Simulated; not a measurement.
# K2PdCl4, a composed functional: a self-consistent calculation at fixed positions

Program: an electronic-structure code (development build), plane waves with its own PAW datasets. The cell matches entry 1010082 of the Crystallography Open Database, at 0.974 times its volume per atom.

## Input

Lengths are in Å, energies in eV and positions fractional. Keys for the starting density, mixing and convergence are left out.

```yaml
crystal:
  lattice:
    - [6.979395, 0.0, 0.0]
    - [0.0, 6.979395, 0.0]
    - [0.0, 0.0, 4.064704]
  atoms:
    - { symbol: K, position: [0.0, 0.5, 0.5] }
    - { symbol: K, position: [0.5, 0.0, 0.5] }
    - { symbol: Pd, position: [0.0, 0.0, 0.0] }
    - { symbol: Cl, position: [0.23, 0.23, 0.0] }
    - { symbol: Cl, position: [0.77, 0.23, 0.0] }
    - { symbol: Cl, position: [0.77, 0.77, 0.0] }
    - { symbol: Cl, position: [0.23, 0.77, 0.0] }
kpoints:
  mp_grid: { grid: [3, 3, 5], shift: [0.5, 0.5, 0.5] }
magnetization:
  spin_polarized: false
scf:
  occupations: { method: fermi_dirac }
  lower_state_search: "off"
hamiltonian:
  pseudopotentials: { kind: paw }
  xc: { exchange: { rpbe: 0.65, pbe: 0.35 }, correlation: vwn5 }
basis:
  ecutwfc: 420
```

## Result

- Free energy: -14563.8680 eV per cell, -2080.5526 eV per atom (its zero depends on the PAW datasets)
- Energy extrapolated to zero smearing: -14563.8679 eV per cell
- Valence electrons: 64
- k-points at the start of the run: 9
- Spin: not polarised

Electrons near each atom are the smooth valence density's integral over a sphere (radii in Å: K 1.40, Pd 1.40, Cl 1.28). The spheres may overlap, only waves up to 11 Å⁻¹ are summed, and the values aren't ionic charges.

| Atom | Electrons |
|---|---|
| K 1 | 7.83 |
| K 2 | 7.83 |
| Pd 3 | 17.54 |
| Cl 4 | 6.32 |
| Cl 5 | 6.32 |
| Cl 6 | 6.32 |
| Cl 7 | 6.32 |

Long-wave Fourier components of the smooth valence density, as its integral over the cell times exp(-iG·r), in electrons:

| h k l | d, Å | Re | Im |
|---|---|---|---|
| 0 1 0 | 6.979 | 19.5 | 0.00 |
| 1 0 0 | 6.979 | 19.5 | 0.00 |
| 1 1 0 | 4.935 | 1.53 | 0.00 |
| 1 -1 0 | 4.935 | 1.53 | 0.00 |
| 0 0 1 | 4.065 | 20.8 | 0.00 |
| 0 1 1 | 3.513 | 15.0 | 0.00 |
| 0 1 -1 | 3.513 | 15.0 | 0.00 |
| 1 0 1 | 3.513 | 15.0 | 0.00 |
| 1 0 -1 | 3.513 | 15.0 | 0.00 |
| 0 2 0 | 3.490 | 7.72 | 0.00 |
| 2 0 0 | 3.490 | 7.72 | 0.00 |
| 1 1 1 | 3.138 | 22.7 | 0.00 |
| 1 1 -1 | 3.138 | 22.7 | 0.00 |
| 1 -1 1 | 3.138 | 22.7 | 0.00 |

This state isn't known to be the ground state.
